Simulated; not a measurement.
# Ho7Ir16, PBEsol: a self-consistent calculation at fixed positions

Program: an electronic-structure code (development build), plane waves with its own PAW datasets. The cell is a crystal's, with a point defect. It was generated, and needn't be a real material.

## Input

Lengths are in Å, energies in eV and positions fractional. Keys for the starting density, mixing and convergence are left out.

```yaml
crystal:
  lattice:
    - [-7.69971, 0.052117, 0.024732]
    - [-0.024732, -0.05776, 7.663789]
    - [3.785372, 7.416718, 3.761768]
  atoms:
    - { symbol: Ho, position: [0.012728, 0.992932, 1.5e-05] }
    - { symbol: Ho, position: [0.510367, 0.492198, 0.0064] }
    - { symbol: Ho, position: [0.751617, 0.75048, 0.493876] }
    - { symbol: Ho, position: [0.872164, 0.139347, 0.245323] }
    - { symbol: Ho, position: [0.383292, 0.622976, 0.259362] }
    - { symbol: Ho, position: [0.62468, 0.856933, 0.752664] }
    - { symbol: Ho, position: [0.133603, 0.369089, 0.752148] }
    - { symbol: Ir, position: [0.687582, 0.304662, 0.632327] }
    - { symbol: Ir, position: [0.17862, 0.810484, 0.623971] }
    - { symbol: Ir, position: [0.945929, 0.553312, 0.137586] }
    - { symbol: Ir, position: [0.416413, 0.059821, 0.123855] }
    - { symbol: Ir, position: [0.8167, 0.441596, 0.881769] }
    - { symbol: Ir, position: [0.314727, 0.946068, 0.876609] }
    - { symbol: Ir, position: [0.570423, 0.185356, 0.379006] }
    - { symbol: Ir, position: [0.063409, 0.6881, 0.368088] }
    - { symbol: Ir, position: [0.813402, 0.434567, 0.37655] }
    - { symbol: Ir, position: [0.299361, 0.937878, 0.373117] }
    - { symbol: Ir, position: [0.565571, 0.19692, 0.870409] }
    - { symbol: Ir, position: [0.053078, 0.69438, 0.870938] }
    - { symbol: Ir, position: [0.951189, 0.069057, 0.63081] }
    - { symbol: Ir, position: [0.440272, 0.568137, 0.61824] }
    - { symbol: Ir, position: [0.700624, 0.809552, 0.12752] }
    - { symbol: Ir, position: [0.183935, 0.303989, 0.126293] }
kpoints:
  mp_grid: { grid: [3, 3, 3], shift: [0.0, 0.0, 0.0] }
magnetization:
  spin_polarized: false
scf:
  occupations: { method: fermi_dirac }
  lower_state_search: "off"
hamiltonian:
  pseudopotentials: { kind: paw }
  xc: pbesol
basis:
  ecutwfc: 420
```

## Result

- Free energy: -267235.5723 eV per cell, -11618.9379 eV per atom (its zero depends on the PAW datasets)
- Energy extrapolated to zero smearing: -267232.9883 eV per cell
- Valence electrons: 419
- k-points at the start of the run: 14
- Spin: not polarised

Electrons near each atom are the smooth valence density's integral over a sphere (radii in Å: Ho 1.40, Ir 1.40). The spheres may overlap, only waves up to 11 Å⁻¹ are summed, and the values aren't ionic charges.

| Atom | Electrons |
|---|---|
| Ho 1 | 19.05 |
| Ho 2 | 19.00 |
| Ho 3 | 19.00 |
| Ho 4 | 19.00 |
| Ho 5 | 18.98 |
| Ho 6 | 18.98 |
| Ho 7 | 18.97 |
| Ir 8 | 16.02 |
| Ir 9 | 16.00 |
| Ir 10 | 16.09 |
| Ir 11 | 16.08 |
| Ir 12 | 16.07 |
| Ir 13 | 16.00 |
| Ir 14 | 15.96 |
| Ir 15 | 16.08 |
| Ir 16 | 16.05 |
| Ir 17 | 16.05 |
| Ir 18 | 15.98 |
| Ir 19 | 16.02 |
| Ir 20 | 16.03 |
| Ir 21 | 16.02 |
| Ir 22 | 16.00 |
| Ir 23 | 16.02 |

Long-wave Fourier components of the smooth valence density, as its integral over the cell times exp(-iG·r), in electrons:

| h k l | d, Å | Re | Im |
|---|---|---|---|
| 0 0 1 | 7.471 | 18.7 | -2.36 |
| 1 0 0 | 6.883 | 4.43 | 17.4 |
| 0 1 0 | 6.861 | -1.41 | 16.7 |
| 1 0 -1 | 6.806 | 1.60 | -16.3 |
| 0 1 1 | 6.776 | 1.92 | -18.5 |
| 1 1 0 | 5.449 | 19.1 | -7.70 |
| 1 -1 -1 | 5.413 | 19.3 | -10.0 |
| 1 -1 0 | 4.427 | -18.3 | -14.8 |
| 1 1 -1 | 4.405 | -23.3 | -9.57 |
| 1 1 1 | 4.400 | -27.3 | 3.69 |
| 1 -1 -2 | 4.341 | -22.5 | 5.17 |
| 1 0 1 | 4.208 | 1.92 | -17.1 |
| 0 1 -1 | 4.205 | 1.41 | -20.5 |
| 1 0 -2 | 4.156 | -0.29 | 16.8 |

This state isn't known to be the ground state.
